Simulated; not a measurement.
# CoSr7O8, PBE +U: a self-consistent calculation at fixed positions

Program: an electronic-structure code (development build), plane waves with its own PAW datasets. The cell is a crystal's, with a point defect. It was generated, and needn't be a real material.

## Input

Lengths are in Å, energies in eV and positions fractional. Keys for the starting density, mixing and convergence are left out.

```yaml
crystal:
  lattice:
    - [0.0, 5.10923548, 5.10923548]
    - [5.10923548, 0.0, 5.10923548]
    - [5.10923548, 5.10923548, 0.0]
  atoms:
    - { symbol: Co, position: [0.0, 0.0, 0.0], spin: 3.0 }
    - { symbol: Sr, position: [0.0, 0.0, 0.5] }
    - { symbol: Sr, position: [0.0, 0.5, 0.0] }
    - { symbol: Sr, position: [0.0, 0.5, 0.5] }
    - { symbol: Sr, position: [0.5, 0.0, 0.0] }
    - { symbol: Sr, position: [0.5, 0.0, 0.5] }
    - { symbol: Sr, position: [0.5, 0.5, 0.0] }
    - { symbol: Sr, position: [0.5, 0.5, 0.5] }
    - { symbol: O, position: [0.25, 0.25, 0.25] }
    - { symbol: O, position: [0.253031808, 0.253031808, 0.746968192] }
    - { symbol: O, position: [0.253031808, 0.746968192, 0.253031808] }
    - { symbol: O, position: [0.253031808, 0.746968192, 0.746968192] }
    - { symbol: O, position: [0.746968192, 0.253031808, 0.253031808] }
    - { symbol: O, position: [0.746968192, 0.253031808, 0.746968192] }
    - { symbol: O, position: [0.746968192, 0.746968192, 0.253031808] }
    - { symbol: O, position: [0.75, 0.75, 0.75] }
kpoints:
  mp_grid: { grid: [3, 3, 3], shift: [0.0, 0.0, 0.0] }
magnetization:
  spin_polarized: true
scf:
  occupations: { method: fermi_dirac }
hamiltonian:
  pseudopotentials: { kind: paw }
  xc: pbe
  hubbard:
    projectors: all-electron-ortho-atomic
    sites: [{ species: Co, l: d, u_eff: 4.71 }]
basis:
  ecutwfc: 420
```

## Result

- Free energy: -34492.2030 eV per cell, -2155.7627 eV per atom (its zero depends on the PAW datasets)
- Energy extrapolated to zero smearing: -34492.2030 eV per cell
- Valence electrons: 135
- k-points at the start of the run: 14 (the crystal's symmetry wasn't imposed)
- Spin: collinear
- Total spin moment of the cell: about 3.0 μB

Electrons near each atom are the smooth valence density's integral over a sphere (radii in Å: Co 1.39, Sr 1.40, O 0.95). The spheres may overlap, only waves up to 11 Å⁻¹ are summed, and the values aren't ionic charges. The spin moments are the program's own, from other spheres that don't overlap.

| Atom | Electrons | Spin moment, μB |
|---|---|---|
| Co 1 | 15.51 | 2.75 |
| Sr 2 | 8.17 | 0.00 |
| Sr 3 | 8.17 | 0.00 |
| Sr 4 | 8.17 | 0.00 |
| Sr 5 | 8.17 | 0.00 |
| Sr 6 | 8.17 | 0.00 |
| Sr 7 | 8.17 | 0.00 |
| Sr 8 | 8.18 | 0.01 |
| O 9 | 5.65 | 0.00 |
| O 10 | 5.60 | 0.03 |
| O 11 | 5.60 | 0.03 |
| O 12 | 5.60 | 0.03 |
| O 13 | 5.60 | 0.03 |
| O 14 | 5.60 | 0.03 |
| O 15 | 5.60 | 0.03 |
| O 16 | 5.65 | 0.00 |

Eigenvalues of the Hubbard occupation matrices (spin up; spin down):

- Co 1 3d: 1.00 1.00 1.00 1.00 1.00; 0.03 0.10 0.10 1.00 1.00

Long-wave Fourier components of the smooth valence density, as its integral over the cell times exp(-iG·r), in electrons:

| h k l | d, Å | Re | Im |
|---|---|---|---|
| 0 0 1 | 5.900 | 6.85 | 0.00 |
| 0 1 0 | 5.900 | 6.85 | 0.00 |
| 1 0 0 | 5.900 | 6.85 | 0.00 |
| 1 1 1 | 5.900 | 6.85 | 0.00 |
| 0 1 1 | 5.109 | 7.49 | 0.00 |
| 1 0 1 | 5.109 | 7.49 | 0.00 |
| 1 1 0 | 5.109 | 7.49 | 0.00 |
| 0 1 -1 | 3.613 | 7.74 | 0.00 |
| 1 0 -1 | 3.613 | 7.71 | 0.00 |
| 1 1 2 | 3.613 | 7.71 | 0.00 |
| 1 2 1 | 3.613 | 7.74 | 0.00 |
| 1 -1 0 | 3.613 | 7.74 | 0.00 |
| 2 1 1 | 3.613 | 7.71 | 0.00 |
| 0 1 2 | 3.081 | 7.83 | 0.00 |

This state isn't known to be the ground state.
